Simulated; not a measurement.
# Cl8Zr2, PBE: a self-consistent calculation at fixed positions

Program: an electronic-structure code (development build), plane waves with its own PAW datasets. The cell matches entry 1537550 of the Crystallography Open Database, at 1.045 times its volume per atom.

## Input

Lengths are in Å, energies in eV and positions fractional. Keys for the starting density, mixing and convergence are left out.

```yaml
crystal:
  lattice:
    - [6.455328, 0.0, 0.0]
    - [0.0, 7.516839, 0.0]
    - [-2.098362, 0.0, 5.991977]
  atoms:
    - { symbol: Cl, position: [0.2263, 0.1076, 0.9978] }
    - { symbol: Cl, position: [0.7737, 0.1076, 0.5022] }
    - { symbol: Cl, position: [0.7737, 0.8924, 0.0022] }
    - { symbol: Cl, position: [0.2263, 0.8924, 0.4978] }
    - { symbol: Zr, position: [0.0, 0.1641, 0.25] }
    - { symbol: Zr, position: [0.0, 0.8359, 0.75] }
    - { symbol: Cl, position: [0.7448, 0.3629, 0.0205] }
    - { symbol: Cl, position: [0.2552, 0.3629, 0.4795] }
    - { symbol: Cl, position: [0.2552, 0.6371, 0.9795] }
    - { symbol: Cl, position: [0.7448, 0.6371, 0.5205] }
kpoints:
  mp_grid: { grid: [3, 3, 3], shift: [0.0, 0.0, 0.0] }
magnetization:
  spin_polarized: false
scf:
  occupations: { method: fermi_dirac }
  lower_state_search: "off"
hamiltonian:
  pseudopotentials: { kind: paw }
  xc: pbe
basis:
  ecutwfc: 420
```

## Result

- Free energy: -17021.7578 eV per cell, -1702.1758 eV per atom (its zero depends on the PAW datasets)
- Energy extrapolated to zero smearing: -17021.7578 eV per cell
- Valence electrons: 80
- k-points at the start of the run: 10
- Spin: not polarised

Electrons near each atom are the smooth valence density's integral over a sphere (radii in Å: Cl 1.28, Zr 1.40). The spheres may overlap, only waves up to 11 Å⁻¹ are summed, and the values aren't ionic charges.

| Atom | Electrons |
|---|---|
| Cl 1 | 6.24 |
| Cl 2 | 6.24 |
| Cl 3 | 6.24 |
| Cl 4 | 6.24 |
| Zr 5 | 9.97 |
| Zr 6 | 9.97 |
| Cl 7 | 6.22 |
| Cl 8 | 6.22 |
| Cl 9 | 6.22 |
| Cl 10 | 6.22 |

Long-wave Fourier components of the smooth valence density, as its integral over the cell times exp(-iG·r), in electrons:

| h k l | d, Å | Re | Im |
|---|---|---|---|
| 0 1 0 | 7.517 | 13.7 | 0.00 |
| 1 0 0 | 6.093 | 21.9 | 0.00 |
| 1 1 0 | 4.733 | 11.5 | 0.00 |
| 1 -1 0 | 4.733 | 11.5 | 0.00 |
| 0 1 1 | 4.686 | -16.2 | 0.00 |
| 0 1 -1 | 4.686 | 16.2 | 0.00 |
| 1 1 -1 | 4.288 | 16.3 | 0.00 |
| 1 -1 -1 | 4.288 | -16.3 | 0.00 |
| 0 2 0 | 3.758 | -5.79 | 0.00 |
| 1 1 1 | 3.322 | -8.67 | 0.00 |
| 1 -1 1 | 3.322 | 8.67 | 0.00 |
| 1 2 0 | 3.199 | -5.27 | 0.00 |
| 1 -2 0 | 3.199 | -5.27 | 0.00 |
| 0 2 1 | 3.184 | -8.67 | 0.00 |

This state isn't known to be the ground state.
